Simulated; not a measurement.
# Ca8O2Sb4, PBE: a self-consistent calculation at fixed positions

Program: an electronic-structure code (development build), plane waves with its own PAW datasets. The cell is a slab in vacuum. It was generated, and needn't be a real material.

## Input

Lengths are in Å, energies in eV and positions fractional. Keys for the starting density, mixing and convergence are left out.

```yaml
crystal:
  lattice:
    - [10.585714, 0.0, 0.0]
    - [3.142521, 8.323372, 0.0]
    - [0.0, 0.0, 11.335991]
  atoms:
    - { symbol: Ca, position: [0.400368, 0.02553, 0.052489] }
    - { symbol: Ca, position: [0.017871, 0.045794, 0.233903] }
    - { symbol: Ca, position: [0.708578, 0.992977, 0.148479] }
    - { symbol: Ca, position: [0.288145, 0.057283, 0.328704] }
    - { symbol: Ca, position: [0.102458, 0.363688, 0.087129] }
    - { symbol: Ca, position: [0.707345, 0.362271, 0.276639] }
    - { symbol: Ca, position: [0.306678, 0.710744, 0.162523] }
    - { symbol: Ca, position: [0.920144, 0.731359, 0.361106] }
    - { symbol: O, position: [0.180758, 0.006322, 0.125356] }
    - { symbol: O, position: [0.787227, 0.063137, 0.284525] }
    - { symbol: Sb, position: [0.964626, 0.74268, 0.061813] }
    - { symbol: Sb, position: [0.562894, 0.780767, 0.251578] }
    - { symbol: Sb, position: [0.826216, 0.256362, 0.024432] }
    - { symbol: Sb, position: [0.420159, 0.302187, 0.207616] }
kpoints:
  mp_grid: { grid: [2, 2, 1], shift: [0.0, 0.0, 0.0] }
magnetization:
  spin_polarized: false
scf:
  occupations: { method: fermi_dirac }
  lower_state_search: "off"
hamiltonian:
  pseudopotentials: { kind: paw }
  xc: pbe
basis:
  ecutwfc: 420
```

## Result

- Free energy: -41611.8198 eV per cell, -2972.2728 eV per atom (its zero depends on the PAW datasets)
- Energy extrapolated to zero smearing: -41611.6809 eV per cell
- Valence electrons: 152
- k-points at the start of the run: 4
- Spin: not polarised

Electrons near each atom are the smooth valence density's integral over a sphere (radii in Å: Ca 1.40, O 0.95, Sb 1.40). The spheres may overlap, only waves up to 11 Å⁻¹ are summed, and the values aren't ionic charges.

| Atom | Electrons |
|---|---|
| Ca 1 | 8.44 |
| Ca 2 | 8.68 |
| Ca 3 | 8.84 |
| Ca 4 | 8.39 |
| Ca 5 | 8.31 |
| Ca 6 | 8.34 |
| Ca 7 | 8.33 |
| Ca 8 | 8.25 |
| O 9 | 5.57 |
| O 10 | 5.60 |
| Sb 11 | 13.05 |
| Sb 12 | 13.14 |
| Sb 13 | 13.00 |
| Sb 14 | 13.10 |

Long-wave Fourier components of the smooth valence density, as its integral over the cell times exp(-iG·r), in electrons:

| h k l | d, Å | Re | Im |
|---|---|---|---|
| 0 0 1 | 11.336 | 50.8 | -104 |
| 1 0 0 | 9.903 | 5.70 | 7.75 |
| 0 1 0 | 8.323 | 28.1 | -4.85 |
| 1 1 0 | 7.891 | 0.00 | 2.47 |
| 1 0 1 | 7.458 | 13.2 | 7.61 |
| 1 0 -1 | 7.458 | 8.92 | -8.49 |
| 0 1 1 | 6.709 | 6.42 | -30.9 |
| 0 1 -1 | 6.709 | 6.09 | 12.2 |
| 1 1 1 | 6.476 | 4.26 | 1.39 |
| 1 1 -1 | 6.476 | -0.06 | 3.80 |
| 0 0 2 | 5.668 | -25.8 | -34.2 |
| 1 -1 0 | 5.488 | -2.62 | -8.11 |
| 2 1 0 | 5.125 | -1.99 | 26.5 |
| 2 0 0 | 4.952 | 1.06 | 20.3 |

This state isn't known to be the ground state.
